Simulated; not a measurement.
# Se, a composed functional: a self-consistent calculation at fixed positions

Program: an electronic-structure code (development build), plane waves with its own PAW datasets. The system is an isolated atom, molecule or cluster in a periodic box.

## Input

Lengths are in Å, energies in eV and positions fractional. Keys for the starting density, mixing and convergence are left out.

```yaml
crystal:
  lattice:
    - [8.631134, 0.0, 0.0]
    - [0.0, 9.38165, 0.0]
    - [0.0, 0.0, 10.573868]
  atoms:
    - { symbol: Se, position: [0.600674, 0.232112, 0.408204] }
kpoints:
  mp_grid: { grid: [1, 1, 1], shift: [0.0, 0.0, 0.0] }
magnetization:
  spin_polarized: false
scf:
  occupations: { method: fermi_dirac }
  lower_state_search: "off"
hamiltonian:
  pseudopotentials: { kind: paw }
  xc: { exchange: r2scan, correlation: pbe }
basis:
  ecutwfc: 500
```

## Result

- Free energy: -5473.9123 eV per cell, -5473.9123 eV per atom (its zero depends on the PAW datasets)
- Energy extrapolated to zero smearing: -5473.7213 eV per cell
- Valence electrons: 16
- k-points at the start of the run: 1
- Spin: not polarised

Electrons near each atom are the smooth valence density's integral over a sphere (radii in Å: Se 1.40). The spheres may overlap, only waves up to 11 Å⁻¹ are summed, and the values aren't ionic charges.

| Atom | Electrons |
|---|---|
| Se 1 | 14.48 |

Long-wave Fourier components of the smooth valence density, as its integral over the cell times exp(-iG·r), in electrons:

| h k l | d, Å | Re | Im |
|---|---|---|---|
| 0 0 1 | 10.574 | -12.9 | -8.39 |
| 0 1 0 | 9.382 | 1.71 | -15.1 |
| 1 0 0 | 8.631 | -12.2 | 8.93 |
| 0 1 1 | 7.018 | -9.33 | 11.3 |
| 0 1 -1 | 7.018 | 6.58 | 13.1 |
| 1 0 1 | 6.686 | 14.5 | -0.81 |
| 1 0 -1 | 6.686 | 5.15 | -13.6 |
| 1 1 0 | 6.352 | 7.17 | 12.5 |
| 1 -1 0 | 6.352 | -9.77 | -10.6 |
| 1 1 1 | 5.445 | 0.79 | -13.9 |
| 1 1 -1 | 5.445 | -12.4 | -6.35 |
| 1 -1 1 | 5.445 | 2.33 | 13.7 |
| 1 -1 -1 | 5.445 | 13.5 | 3.43 |
| 0 0 2 | 5.287 | 5.60 | 12.6 |

This state isn't known to be the ground state.
